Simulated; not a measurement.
# O6Ti2B2Ag3Bi3Se6, PBE: a self-consistent calculation at fixed positions

Program: an electronic-structure code (development build), plane waves with its own PAW datasets. The cell is a stack of two films. It was generated, and needn't be a real material.

## Input

Lengths are in Å, energies in eV and positions fractional. Keys for the starting density, mixing and convergence are left out.

```yaml
crystal:
  lattice:
    - [4.596387, 0.004713, 0.060832]
    - [-2.302868, -4.463688, -0.036216]
    - [0.288877, 0.027763, 21.593899]
  atoms:
    - { symbol: O, position: [0.904019, 0.739666, 0.138321], spin: 0.0 }
    - { symbol: O, position: [0.383756, 0.799429, 0.069609], spin: 0.0 }
    - { symbol: O, position: [0.317673, 0.668805, 0.207438], spin: 0.0 }
    - { symbol: O, position: [0.803239, 0.336965, 0.02341], spin: 0.0 }
    - { symbol: O, position: [0.323068, 0.275977, 0.091657], spin: 0.0 }
    - { symbol: O, position: [0.780217, 0.188331, 0.184402], spin: 0.0 }
    - { symbol: Ti, position: [0.846081, 0.037253, 0.08182], spin: 1.0 }
    - { symbol: Ti, position: [0.542805, 0.427063, 0.196318], spin: 1.0 }
    - { symbol: B, position: [0.203272, 0.733711, 0.138682], spin: 0.0 }
    - { symbol: B, position: [0.502739, 0.330595, 0.023275], spin: 0.0 }
    - { symbol: Ag, position: [0.059183, 0.332461, 0.584143], spin: 0.0 }
    - { symbol: Bi, position: [0.06264, 0.337382, 0.947329], spin: 0.0 }
    - { symbol: Ag, position: [0.732645, 0.66517, 0.344929], spin: 0.0 }
    - { symbol: Ag, position: [0.402722, 0.009649, 0.821427], spin: 0.0 }
    - { symbol: Bi, position: [0.726761, 0.665627, 0.70109], spin: 0.0 }
    - { symbol: Bi, position: [0.393469, 0.005528, 0.464573], spin: 0.0 }
    - { symbol: Se, position: [0.0669, 0.336175, 0.768407], spin: 0.0 }
    - { symbol: Se, position: [0.069734, 0.334692, 0.398779], spin: 0.0 }
    - { symbol: Se, position: [0.73648, 0.672626, 0.529759], spin: 0.0 }
    - { symbol: Se, position: [0.403244, 0.011233, 0.637809], spin: 0.0 }
    - { symbol: Se, position: [0.729193, 0.672759, 0.878505], spin: 0.0 }
    - { symbol: Se, position: [0.399192, 0.007505, 0.287248], spin: 0.0 }
kpoints:
  mp_grid: { grid: [5, 4, 1], shift: [0.0, 0.0, 0.0] }
magnetization:
  spin_polarized: true
scf:
  occupations: { method: methfessel_paxton, width: 0.2487 }
hamiltonian:
  pseudopotentials: { kind: paw }
  xc: pbe
basis:
  ecutwfc: 420
```

## Result

- Free energy: -101491.5539 eV per cell, -4613.2524 eV per atom (its zero depends on the PAW datasets)
- Energy extrapolated to zero smearing: -101491.5564 eV per cell
- Valence electrons: 264
- k-points at the start of the run: 11
- Spin: collinear

Electrons near each atom are the smooth valence density's integral over a sphere (radii in Å: O 0.95, Ti 1.40, B 1.15, Ag 1.40, Bi 1.40, Se 1.40). The spheres may overlap, only waves up to 11 Å⁻¹ are summed, and the values aren't ionic charges. The spin moments are the program's own, from other spheres that don't overlap.

| Atom | Electrons | Spin moment, μB |
|---|---|---|
| O 1 | 5.87 | -0.01 |
| O 2 | 5.66 | -0.01 |
| O 3 | 5.64 | -0.01 |
| O 4 | 5.96 | 0.00 |
| O 5 | 5.68 | -0.01 |
| O 6 | 5.51 | -0.04 |
| Ti 7 | 11.24 | 0.39 |
| Ti 8 | 11.01 | 0.20 |
| B 9 | 3.59 | 0.00 |
| B 10 | 3.56 | 0.01 |
| Ag 11 | 17.81 | 0.00 |
| Bi 12 | 12.82 | 0.00 |
| Ag 13 | 17.81 | 0.00 |
| Ag 14 | 17.81 | 0.00 |
| Bi 15 | 12.54 | 0.00 |
| Bi 16 | 12.54 | 0.00 |
| Se 17 | 14.82 | 0.00 |
| Se 18 | 14.79 | 0.00 |
| Se 19 | 14.81 | 0.00 |
| Se 20 | 14.83 | 0.00 |
| Se 21 | 14.80 | 0.01 |
| Se 22 | 14.71 | -0.01 |

Long-wave Fourier components of the smooth valence density, as its integral over the cell times exp(-iG·r), in electrons:

| h k l | d, Å | Re | Im |
|---|---|---|---|
| 0 0 1 | 21.588 | -9.43 | 1.30 |
| 0 0 2 | 10.794 | -7.70 | -3.19 |
| 0 0 3 | 7.196 | -10.0 | -3.10 |
| 0 0 4 | 5.397 | -23.5 | -23.3 |
| 0 1 0 | 4.461 | -3.24 | -8.09 |
| 0 1 -1 | 4.371 | -5.71 | -8.02 |
| 0 1 1 | 4.367 | 6.25 | -5.91 |
| 0 0 5 | 4.318 | 7.71 | 4.61 |
| 0 1 -2 | 4.127 | 0.98 | -5.45 |
| 0 1 2 | 4.119 | -15.3 | -14.9 |
| 1 -1 0 | 4.089 | 0.61 | 2.09 |
| 1 0 0 | 4.082 | -6.26 | 8.55 |
| 1 -1 1 | 4.035 | -8.55 | 3.55 |
| 1 0 1 | 4.027 | 6.35 | 17.1 |

This state isn't known to be the ground state.
